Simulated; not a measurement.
# Fe5Sn6Sm, a composed functional: a self-consistent calculation at fixed positions

Program: an electronic-structure code (development build), plane waves with its own PAW datasets. The cell is a crystal's, with a point defect. It was generated, and needn't be a real material.

## Input

Lengths are in Å, energies in eV and positions fractional. Keys for the starting density, mixing and convergence are left out.

```yaml
crystal:
  lattice:
    - [-0.015961, 0.030855, 5.480982]
    - [4.686703, -4.705096, 2.700531]
    - [4.791669, 4.792221, -2.727396]
  atoms:
    - { symbol: Fe, position: [0.512883, 0.253139, 0.240496] }
    - { symbol: Sn, position: [0.315292, 0.20702, 0.858518] }
    - { symbol: Sn, position: [0.694988, 0.839661, 0.184239] }
    - { symbol: Sn, position: [0.01046, 0.372619, 0.340624] }
    - { symbol: Sn, position: [0.985813, 0.671922, 0.652972] }
    - { symbol: Sm, position: [0.975031, 0.98089, 0.973021] }
    - { symbol: Sn, position: [0.379708, 0.630394, 0.354728] }
    - { symbol: Sn, position: [0.656318, 0.357649, 0.682791] }
    - { symbol: Fe, position: [0.529419, 0.997693, 0.514581] }
    - { symbol: Fe, position: [0.040878, 0.990307, 0.525703] }
    - { symbol: Fe, position: [0.480658, 0.487462, 0.006051] }
    - { symbol: Fe, position: [0.030978, 0.486142, 0.023306] }
kpoints:
  mp_grid: { grid: [4, 3, 3], shift: [0.5, 0.0, 0.5] }
magnetization:
  spin_polarized: false
scf:
  occupations: { method: fermi_dirac }
  lower_state_search: "off"
hamiltonian:
  pseudopotentials: { kind: paw }
  xc: { exchange: { slater: 0.45, rpbe: 0.55 }, correlation: pbe }
basis:
  ecutwfc: 420
```

## Result

- Free energy: -65968.3905 eV per cell, -5497.3659 eV per atom (its zero depends on the PAW datasets)
- Energy extrapolated to zero smearing: -65967.6452 eV per cell
- Valence electrons: 180
- k-points at the start of the run: 18
- Spin: not polarised

Electrons near each atom are the smooth valence density's integral over a sphere (radii in Å: Fe 1.40, Sn 1.40, Sm 1.40). The spheres may overlap, only waves up to 11 Å⁻¹ are summed, and the values aren't ionic charges.

| Atom | Electrons |
|---|---|
| Fe 1 | 15.62 |
| Sn 2 | 12.45 |
| Sn 3 | 12.25 |
| Sn 4 | 12.26 |
| Sn 5 | 12.30 |
| Sm 6 | 13.70 |
| Sn 7 | 12.28 |
| Sn 8 | 12.23 |
| Fe 9 | 15.36 |
| Fe 10 | 15.30 |
| Fe 11 | 15.64 |
| Fe 12 | 15.67 |

Long-wave Fourier components of the smooth valence density, as its integral over the cell times exp(-iG·r), in electrons:

| h k l | d, Å | Re | Im |
|---|---|---|---|
| 0 0 1 | 6.782 | 1.06 | -12.0 |
| 0 1 0 | 6.657 | -7.11 | -14.5 |
| 1 0 0 | 4.774 | -2.56 | -0.20 |
| 0 1 -1 | 4.763 | -26.2 | -15.5 |
| 1 0 -1 | 4.757 | -0.32 | -18.7 |
| 0 1 1 | 4.739 | -22.9 | -1.24 |
| 1 1 0 | 4.732 | -1.12 | 25.0 |
| 1 1 -1 | 4.728 | -4.22 | 2.49 |
| 0 0 2 | 3.391 | 21.3 | -4.95 |
| 1 0 1 | 3.389 | 3.17 | 10.9 |
| 1 0 -2 | 3.371 | -4.51 | -7.83 |
| 1 1 1 | 3.370 | -0.49 | 14.8 |
| 1 -1 0 | 3.366 | 9.37 | -8.72 |
| 1 1 -2 | 3.365 | -2.13 | -9.20 |

This state isn't known to be the ground state.
